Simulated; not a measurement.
# Pb4Mg4Ba2, r2SCAN: a self-consistent calculation at fixed positions

Program: an electronic-structure code (development build), plane waves with its own PAW datasets. The cell is strained, with displaced atoms. It was generated, and needn't be a real material.

## Input

Lengths are in Å, energies in eV and positions fractional. Keys for the starting density, mixing and convergence are left out.

```yaml
crystal:
  lattice:
    - [4.853645, 0.028999, 0.112368]
    - [0.028999, 4.858154, 0.003022]
    - [0.272156, 0.007319, 11.779595]
  atoms:
    - { symbol: Pb, position: [0.985129, 0.498521, 0.882872] }
    - { symbol: Pb, position: [0.503661, 0.960899, 0.144001] }
    - { symbol: Mg, position: [0.025645, 0.014761, 0.999707] }
    - { symbol: Mg, position: [0.424051, 0.487967, 0.007808] }
    - { symbol: Mg, position: [0.996158, 0.494721, 0.635749] }
    - { symbol: Mg, position: [0.516077, 0.035688, 0.385373] }
    - { symbol: Ba, position: [0.008798, 0.546226, 0.262783] }
    - { symbol: Ba, position: [0.547269, 0.953508, 0.762688] }
    - { symbol: Pb, position: [0.971681, 0.052366, 0.509549] }
    - { symbol: Pb, position: [0.519188, 0.495655, 0.515556] }
kpoints:
  mp_grid: { grid: [4, 4, 2], shift: [0.5, 0.0, 0.5] }
magnetization:
  spin_polarized: false
scf:
  occupations: { method: fermi_dirac }
  lower_state_search: "off"
hamiltonian:
  pseudopotentials: { kind: paw }
  xc: r2scan
basis:
  ecutwfc: 500
```

## Result

- Free energy: -67321.5476 eV per cell, -6732.1548 eV per atom (its zero depends on the PAW datasets)
- Energy extrapolated to zero smearing: -67321.5089 eV per cell
- Valence electrons: 116
- k-points at the start of the run: 16
- Spin: not polarised

Electrons near each atom are the smooth valence density's integral over a sphere (radii in Å: Pb 1.40, Mg 1.40, Ba 1.40). The spheres may overlap, only waves up to 11 Å⁻¹ are summed, and the values aren't ionic charges.

| Atom | Electrons |
|---|---|
| Pb 1 | 12.33 |
| Pb 2 | 12.26 |
| Mg 3 | 8.97 |
| Mg 4 | 8.99 |
| Mg 5 | 9.08 |
| Mg 6 | 9.04 |
| Ba 7 | 7.37 |
| Ba 8 | 7.38 |
| Pb 9 | 12.27 |
| Pb 10 | 12.25 |

Long-wave Fourier components of the smooth valence density, as its integral over the cell times exp(-iG·r), in electrons:

| h k l | d, Å | Re | Im |
|---|---|---|---|
| 0 0 1 | 11.770 | -2.73 | 1.01 |
| 0 0 2 | 5.885 | 24.8 | -1.94 |
| 0 1 0 | 4.858 | -1.12 | -1.20 |
| 1 0 0 | 4.849 | 1.01 | 1.78 |
| 1 0 1 | 4.559 | -0.58 | 7.50 |
| 0 1 1 | 4.492 | 0.56 | -10.1 |
| 0 1 -1 | 4.489 | -1.95 | 20.7 |
| 1 0 -1 | 4.413 | 4.44 | -23.3 |
| 0 0 3 | 3.923 | -6.18 | 4.84 |
| 1 0 2 | 3.830 | 0.36 | 1.38 |
| 0 1 2 | 3.748 | 1.48 | -9.26 |
| 0 1 -2 | 3.745 | -4.20 | -6.65 |
| 1 0 -2 | 3.660 | 2.98 | -7.15 |
| 1 1 0 | 3.453 | -9.01 | 0.57 |

This state isn't known to be the ground state.
